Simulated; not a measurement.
# Ag2Sc2O4, a composed functional: a self-consistent calculation at fixed positions

Program: an electronic-structure code (development build), plane waves with its own PAW datasets. The cell matches entry 1509495 of the Crystallography Open Database, at 1.019 times its volume per atom.

## Input

Lengths are in Å, energies in eV and positions fractional. Keys for the starting density, mixing and convergence are left out.

```yaml
crystal:
  lattice:
    - [1.625513, 2.81547, 0.0]
    - [-1.625513, 2.81547, 0.0]
    - [0.0, 0.0, 12.455358]
  atoms:
    - { symbol: Ag, position: [0.3333, 0.3334, 0.25] }
    - { symbol: Ag, position: [0.6666, 0.6667, 0.75] }
    - { symbol: Sc, position: [0.0, 0.0, 0.0] }
    - { symbol: Sc, position: [0.0, 0.0, 0.5] }
    - { symbol: O, position: [0.3333, 0.3334, 0.0818] }
    - { symbol: O, position: [0.6666, 0.6667, 0.5818] }
    - { symbol: O, position: [0.3333, 0.3334, 0.4182] }
    - { symbol: O, position: [0.6667, 0.6667, 0.9182] }
kpoints:
  mp_grid: { grid: [6, 6, 2], shift: [0.0, 0.0, 0.0] }
magnetization:
  spin_polarized: false
scf:
  occupations: { method: fermi_dirac, width: 0.0387 }
  lower_state_search: "off"
hamiltonian:
  pseudopotentials: { kind: paw }
  xc: { exchange: { b88: 0.67, rpbe: 0.33 }, correlation: pbesol }
basis:
  ecutwfc: 420
```

## Result

- Free energy: -21806.1632 eV per cell, -2725.7704 eV per atom (its zero depends on the PAW datasets)
- Energy extrapolated to zero smearing: -21806.1632 eV per cell
- Valence electrons: 84
- k-points at the start of the run: 40
- Spin: not polarised

Electrons near each atom are the smooth valence density's integral over a sphere (radii in Å: Ag 1.40, Sc 1.40, O 0.95). The spheres may overlap, only waves up to 11 Å⁻¹ are summed, and the values aren't ionic charges.

| Atom | Electrons |
|---|---|
| Ag 1 | 18.06 |
| Ag 2 | 18.06 |
| Sc 3 | 9.95 |
| Sc 4 | 9.95 |
| O 5 | 5.72 |
| O 6 | 5.72 |
| O 7 | 5.72 |
| O 8 | 5.72 |

Long-wave Fourier components of the smooth valence density, as the integral over the cell of the density times exp(-iG·r), in electrons:

| h k l | d, Å | Re | Im |
|---|---|---|---|
| 0 0 2 | 6.228 | -3.76 | 0.00 |
| 0 0 4 | 3.114 | 30.5 | 0.00 |
| 0 1 0 | 2.816 | -8.81 | 0.01 |
| 1 0 0 | 2.816 | -8.81 | -0.01 |
| 1 1 0 | 2.816 | -8.80 | 0.00 |
| 0 1 1 | 2.746 | -27.6 | 0.01 |
| 0 1 -1 | 2.746 | 27.6 | -0.01 |
| 1 0 1 | 2.746 | -27.6 | -0.01 |
| 1 0 -1 | 2.746 | 27.6 | 0.01 |
| 1 1 1 | 2.746 | 27.6 | 0.00 |
| 1 1 -1 | 2.746 | -27.6 | 0.00 |
| 0 1 2 | 2.566 | 17.9 | 0.00 |
| 0 1 -2 | 2.566 | 17.9 | 0.00 |
| 1 0 2 | 2.566 | 17.9 | 0.00 |

This state isn't known to be the ground state.
